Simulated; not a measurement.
# PbW2Be2, a composed functional: a self-consistent calculation at fixed positions

Program: an electronic-structure code (development build), plane waves with its own PAW datasets. The cell is a known structure type with other elements put in, then strained and with its atoms displaced. It was generated, and needn't be a real material.

## Input

Lengths are in Å, energies in eV and positions fractional. Keys for the starting density, mixing and convergence are left out.

```yaml
crystal:
  lattice:
    - [1.692462, 2.970012, 0.015099]
    - [-1.762897, 3.010677, -0.044456]
    - [0.102533, -0.029181, 6.100478]
  atoms:
    - { symbol: Pb, position: [0.987425, 0.998031, 0.995047] }
    - { symbol: W, position: [0.3318, 0.348663, 0.276064] }
    - { symbol: W, position: [0.644966, 0.673206, 0.725013] }
    - { symbol: Be, position: [0.332755, 0.352336, 0.61572] }
    - { symbol: Be, position: [0.689286, 0.670498, 0.367196] }
kpoints:
  mp_grid: { grid: [6, 6, 3], shift: [0.0, 0.0, 0.0] }
magnetization:
  spin_polarized: false
scf:
  occupations: { method: fermi_dirac }
  lower_state_search: "off"
hamiltonian:
  pseudopotentials: { kind: paw }
  xc: { exchange: r2scan, correlation: pbesol }
basis:
  ecutwfc: 500
```

## Result

- Free energy: -32930.8178 eV per cell, -6586.1636 eV per atom (its zero depends on the PAW datasets)
- Energy extrapolated to zero smearing: -32930.7540 eV per cell
- Valence electrons: 46
- k-points at the start of the run: 56
- Spin: not polarised

Electrons near each atom are the smooth valence density's integral over a sphere (radii in Å: Pb 1.40, W 1.40, Be 1.31). The spheres may overlap, only waves up to 11 Å⁻¹ are summed, and the values aren't ionic charges.

| Atom | Electrons |
|---|---|
| Pb 1 | 12.81 |
| W 2 | 13.14 |
| W 3 | 13.09 |
| Be 4 | 3.65 |
| Be 5 | 3.65 |

Long-wave Fourier components of the smooth valence density, as its integral over the cell times exp(-iG·r), in electrons:

| h k l | d, Å | Re | Im |
|---|---|---|---|
| 0 0 1 | 6.098 | 5.70 | 0.26 |
| 0 0 2 | 3.049 | -6.71 | 0.59 |
| 0 1 0 | 3.021 | -1.03 | 0.68 |
| 1 1 0 | 2.990 | 0.57 | 0.78 |
| 1 0 0 | 2.961 | -1.27 | 0.03 |
| 0 1 -1 | 2.745 | 18.8 | -0.90 |
| 1 1 -1 | 2.694 | -3.11 | 0.10 |
| 1 0 1 | 2.689 | -1.87 | 0.04 |
| 1 1 1 | 2.675 | 18.6 | 0.85 |
| 0 1 1 | 2.671 | -2.09 | 0.98 |
| 1 0 -1 | 2.638 | 17.5 | 1.24 |
| 0 1 -2 | 2.184 | 7.46 | -0.46 |
| 1 0 2 | 2.151 | 11.6 | 1.13 |
| 1 1 -2 | 2.144 | 10.7 | 0.29 |

This state isn't known to be the ground state.
